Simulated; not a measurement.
# H12B4, PBE: a self-consistent calculation at fixed positions

Program: an electronic-structure code (development build), plane waves with its own PAW datasets. The cell matches entry 1535674 of the Crystallography Open Database, at 0.992 times its volume per atom.

## Input

Lengths are in Å, energies in eV and positions fractional. Keys for the starting density, mixing and convergence are left out.

```yaml
crystal:
  lattice:
    - [4.393067, 0.0, 0.0]
    - [0.0, 6.484121, 0.0]
    - [-1.527175, 0.0, 5.53003]
  atoms:
    - { symbol: H, position: [0.212, 0.507, 0.806] }
    - { symbol: H, position: [0.288, 0.007, 0.694] }
    - { symbol: H, position: [0.788, 0.493, 0.194] }
    - { symbol: H, position: [0.712, 0.993, 0.306] }
    - { symbol: H, position: [0.12, 0.374, 0.479] }
    - { symbol: H, position: [0.38, 0.874, 0.021] }
    - { symbol: H, position: [0.88, 0.626, 0.521] }
    - { symbol: H, position: [0.62, 0.126, 0.979] }
    - { symbol: H, position: [0.797, 0.354, 0.669] }
    - { symbol: H, position: [0.703, 0.854, 0.831] }
    - { symbol: H, position: [0.203, 0.646, 0.331] }
    - { symbol: H, position: [0.297, 0.146, 0.169] }
    - { symbol: B, position: [0.00205, 0.45871, 0.64507] }
    - { symbol: B, position: [0.49795, 0.95871, 0.85493] }
    - { symbol: B, position: [0.99795, 0.54129, 0.35493] }
    - { symbol: B, position: [0.50205, 0.04129, 0.14507] }
kpoints:
  mp_grid: { grid: [4, 3, 3], shift: [0.0, 0.0, 0.5] }
magnetization:
  spin_polarized: false
scf:
  occupations: { method: fermi_dirac }
  lower_state_search: "off"
hamiltonian:
  pseudopotentials: { kind: paw }
  xc: pbe
basis:
  ecutwfc: 420
```

## Result

- Free energy: -814.5701 eV per cell, -50.9106 eV per atom (its zero depends on the PAW datasets)
- Energy extrapolated to zero smearing: -814.5701 eV per cell
- Valence electrons: 24
- k-points at the start of the run: 14
- Spin: not polarised

Electrons near each atom are the smooth valence density's integral over a sphere (radii in Å: H 0.66, B 1.15). The spheres may overlap, only waves up to 11 Å⁻¹ are summed, and the values aren't ionic charges.

| Atom | Electrons |
|---|---|
| H 1 | 0.82 |
| H 2 | 0.82 |
| H 3 | 0.82 |
| H 4 | 0.82 |
| H 5 | 0.78 |
| H 6 | 0.78 |
| H 7 | 0.78 |
| H 8 | 0.78 |
| H 9 | 0.81 |
| H 10 | 0.81 |
| H 11 | 0.81 |
| H 12 | 0.81 |
| B 13 | 3.60 |
| B 14 | 3.60 |
| B 15 | 3.60 |
| B 16 | 3.60 |

Long-wave Fourier components of the smooth valence density, as its integral over the cell times exp(-iG·r), in electrons:

| h k l | d, Å | Re | Im |
|---|---|---|---|
| 0 1 1 | 4.208 | 6.73 | 0.00 |
| 0 1 -1 | 4.208 | 6.73 | 0.00 |
| 1 0 -1 | 3.900 | -7.00 | 0.00 |
| 1 1 0 | 3.546 | -9.44 | 0.00 |
| 1 -1 0 | 3.546 | -9.44 | 0.00 |
| 1 1 -1 | 3.342 | -1.70 | 0.00 |
| 1 -1 -1 | 3.342 | 1.70 | 0.00 |
| 0 2 0 | 3.242 | 7.80 | 0.00 |
| 1 0 1 | 2.999 | -5.16 | 0.00 |
| 0 2 1 | 2.797 | -3.82 | 0.00 |
| 0 2 -1 | 2.797 | 3.82 | 0.00 |
| 0 0 2 | 2.765 | -2.38 | 0.00 |
| 1 1 1 | 2.722 | 1.39 | 0.00 |
| 1 -1 1 | 2.722 | -1.39 | 0.00 |

This state isn't known to be the ground state.
